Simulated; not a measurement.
# Rh4Ge4, a composed functional: a self-consistent calculation at fixed positions

Program: an electronic-structure code (development build), plane waves with its own PAW datasets. The cell is a known structure type with other elements put in, at an estimated volume. It was generated, and needn't be a real material.

## Input

Lengths are in Å, energies in eV and positions fractional. Keys for the starting density, mixing and convergence are left out.

```yaml
crystal:
  lattice:
    - [4.771, 0.0, 0.0]
    - [0.0, 4.771, 0.0]
    - [0.0, 0.0, 4.771]
  atoms:
    - { symbol: Rh, position: [0.1, 0.1, 0.1] }
    - { symbol: Rh, position: [0.4, 0.9, 0.6] }
    - { symbol: Rh, position: [0.6, 0.4, 0.9] }
    - { symbol: Rh, position: [0.9, 0.6, 0.4] }
    - { symbol: Ge, position: [0.4, 0.4, 0.4] }
    - { symbol: Ge, position: [0.1, 0.6, 0.9] }
    - { symbol: Ge, position: [0.9, 0.1, 0.6] }
    - { symbol: Ge, position: [0.6, 0.9, 0.1] }
kpoints:
  mp_grid: { grid: [4, 4, 4], shift: [0.5, 0.5, 0.5] }
magnetization:
  spin_polarized: false
scf:
  occupations: { method: fermi_dirac, width: 0.0538 }
  lower_state_search: "off"
hamiltonian:
  pseudopotentials: { kind: paw }
  xc: { exchange: { rpw86: 0.48, slater: 0.52 }, correlation: vwn5 }
basis:
  ecutwfc: 420
```

## Result

- Free energy: -42682.5856 eV per cell, -5335.3232 eV per atom (its zero depends on the PAW datasets)
- Energy extrapolated to zero smearing: -42682.5746 eV per cell
- Valence electrons: 124
- k-points at the start of the run: 4
- Spin: not polarised

Electrons near each atom are the smooth valence density's integral over a sphere (radii in Å: Rh 1.40, Ge 1.40). The spheres may overlap, only waves up to 11 Å⁻¹ are summed, and the values aren't ionic charges.

| Atom | Electrons |
|---|---|
| Rh 1 | 16.70 |
| Rh 2 | 16.70 |
| Rh 3 | 16.70 |
| Rh 4 | 16.70 |
| Ge 5 | 13.37 |
| Ge 6 | 13.37 |
| Ge 7 | 13.37 |
| Ge 8 | 13.37 |

Long-wave Fourier components of the smooth valence density, as its integral over the cell times exp(-iG·r), in electrons:

| h k l | d, Å | Re | Im |
|---|---|---|---|
| 0 1 1 | 3.374 | 0.00 | -2.82 |
| 0 1 -1 | 3.374 | 0.00 | -2.82 |
| 1 0 1 | 3.374 | 0.00 | -2.82 |
| 1 0 -1 | 3.374 | 0.00 | 2.82 |
| 1 1 0 | 3.374 | 0.00 | -2.82 |
| 1 -1 0 | 3.374 | 0.00 | -2.82 |
| 1 1 1 | 2.755 | 1.66 | 15.5 |
| 1 1 -1 | 2.755 | 1.66 | -15.5 |
| 1 -1 1 | 2.755 | 1.66 | -15.5 |
| 1 -1 -1 | 2.755 | 1.66 | 15.5 |
| 0 0 2 | 2.385 | 20.9 | 0.00 |
| 0 2 0 | 2.385 | 20.9 | 0.00 |
| 2 0 0 | 2.385 | 20.9 | 0.00 |
| 0 1 2 | 2.134 | 0.00 | -46.3 |

This state isn't known to be the ground state.
